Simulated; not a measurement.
# NiSc3C4, a composed functional: a self-consistent calculation at fixed positions

Program: an electronic-structure code (development build), plane waves with its own PAW datasets. The cell is a known structure type with other elements put in, then strained and with its atoms displaced. It was generated, and needn't be a real material.

## Input

Lengths are in Å, energies in eV and positions fractional. Keys for the starting density, mixing and convergence are left out.

```yaml
crystal:
  lattice:
    - [-0.008658, 4.402082, 0.048157]
    - [3.262211, -0.006657, -0.035407]
    - [1.69034, 2.131245, -6.051546]
  atoms:
    - { symbol: Ni, position: [0.000413, 0.510497, 0.002798] }
    - { symbol: Sc, position: [0.509719, 0.01042, 0.996424] }
    - { symbol: Sc, position: [0.822587, 0.806092, 0.378698] }
    - { symbol: Sc, position: [0.181201, 0.187503, 0.623709] }
    - { symbol: C, position: [0.457686, 0.618403, 0.753518] }
    - { symbol: C, position: [0.79165, 0.616869, 0.751557] }
    - { symbol: C, position: [0.545505, 0.371061, 0.248526] }
    - { symbol: C, position: [0.215196, 0.371588, 0.249845] }
kpoints:
  mp_grid: { grid: [4, 6, 3], shift: [0.5, 0.5, 0.5] }
magnetization:
  spin_polarized: false
scf:
  occupations: { method: fermi_dirac }
  lower_state_search: "off"
hamiltonian:
  pseudopotentials: { kind: paw }
  xc: { exchange: slater, correlation: pbe }
basis:
  ecutwfc: 420
```

## Result

- Free energy: -12900.5926 eV per cell, -1612.5741 eV per atom (its zero depends on the PAW datasets)
- Energy extrapolated to zero smearing: -12900.5318 eV per cell
- Valence electrons: 67
- k-points at the start of the run: 36
- Spin: not polarised

Electrons near each atom are the smooth valence density's integral over a sphere (radii in Å: Ni 1.38, Sc 1.40, C 1.06). The spheres may overlap, only waves up to 11 Å⁻¹ are summed, and the values aren't ionic charges.

| Atom | Electrons |
|---|---|
| Ni 1 | 18.16 |
| Sc 2 | 10.19 |
| Sc 3 | 9.95 |
| Sc 4 | 9.97 |
| C 5 | 4.02 |
| C 6 | 4.06 |
| C 7 | 4.04 |
| C 8 | 4.06 |

Long-wave Fourier components of the smooth valence density, as its integral over the cell times exp(-iG·r), in electrons:

| h k l | d, Å | Re | Im |
|---|---|---|---|
| 0 0 1 | 6.056 | 12.7 | 0.03 |
| 1 0 0 | 4.166 | 9.97 | 0.40 |
| 1 0 1 | 4.108 | 8.27 | 0.02 |
| 0 1 1 | 3.166 | -8.93 | 0.73 |
| 0 1 0 | 3.133 | -9.30 | 0.32 |
| 0 0 2 | 3.028 | 11.0 | -0.10 |
| 1 0 -1 | 3.008 | -1.55 | 0.72 |
| 1 0 2 | 2.943 | -0.69 | -0.18 |
| 1 -1 0 | 2.625 | -3.12 | -1.39 |
| 1 1 1 | 2.616 | -2.97 | 1.73 |
| 0 1 2 | 2.564 | -11.5 | 1.22 |
| 0 1 -1 | 2.511 | -11.4 | 0.06 |
| 1 -1 -1 | 2.436 | -24.1 | -0.67 |
| 1 1 2 | 2.405 | -24.7 | 1.70 |

This state isn't known to be the ground state.
